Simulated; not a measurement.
# LuH3, a composed functional: a self-consistent calculation at fixed positions

Program: an electronic-structure code (development build), plane waves with its own PAW datasets. The system is an isolated atom, molecule or cluster in a periodic box.

## Input

Lengths are in Å, energies in eV and positions fractional. Keys for the starting density, mixing and convergence are left out.

```yaml
crystal:
  lattice:
    - [13.599331, 0.0, 0.0]
    - [0.0, 15.037702, 0.0]
    - [0.0, 0.0, 14.736007]
  atoms:
    - { symbol: Lu, position: [0.439052658, 0.536996176, 0.459472246] }
    - { symbol: H, position: [0.469623691, 0.388011715, 0.447557492] }
    - { symbol: H, position: [0.570949128, 0.611988285, 0.395955609] }
    - { symbol: H, position: [0.429050872, 0.575224143, 0.604044391] }
kpoints:
  mp_grid: { grid: [1, 1, 1], shift: [0.0, 0.0, 0.0] }
magnetization:
  spin_polarized: false
scf:
  occupations: { method: fermi_dirac, width: 0.0436 }
  lower_state_search: "off"
hamiltonian:
  pseudopotentials: { kind: paw }
  xc: { exchange: pbe, correlation: lyp }
basis:
  ecutwfc: 420
```

## Result

- Free energy: -14765.7930 eV per cell, -3691.4482 eV per atom (its zero depends on the PAW datasets)
- Energy extrapolated to zero smearing: -14765.7930 eV per cell
- Valence electrons: 28
- k-points at the start of the run: 1
- Spin: not polarised

Electrons near each atom are the smooth valence density's integral over a sphere (radii in Å: Lu 1.40, H 0.66). The spheres may overlap, only waves up to 11 Å⁻¹ are summed, and the values aren't ionic charges.

| Atom | Electrons |
|---|---|
| Lu 1 | 22.55 |
| H 2 | 0.58 |
| H 3 | 0.57 |
| H 4 | 0.59 |

Long-wave Fourier components of the smooth valence density, as its integral over the cell times exp(-iG·r), in electrons:

| h k l | d, Å | Re | Im |
|---|---|---|---|
| 0 1 0 | 15.038 | -26.1 | 6.00 |
| 0 0 1 | 14.736 | -26.1 | -6.32 |
| 1 0 0 | 13.599 | -25.5 | -8.97 |
| 0 1 1 | 10.525 | 25.6 | 0.38 |
| 0 1 -1 | 10.525 | 23.2 | -11.4 |
| 1 1 0 | 10.086 | 25.4 | 3.21 |
| 1 -1 0 | 10.086 | 22.0 | 14.0 |
| 1 0 1 | 9.994 | 22.2 | 14.3 |
| 1 0 -1 | 9.994 | 25.3 | 2.74 |
| 1 1 1 | 8.323 | -23.4 | -8.70 |
| 1 1 -1 | 8.323 | -24.3 | 2.20 |
| 1 -1 1 | 8.323 | -17.9 | -18.5 |
| 1 -1 -1 | 8.323 | -23.2 | -7.81 |
| 0 2 0 | 7.519 | 21.2 | -11.0 |

This state isn't known to be the ground state.
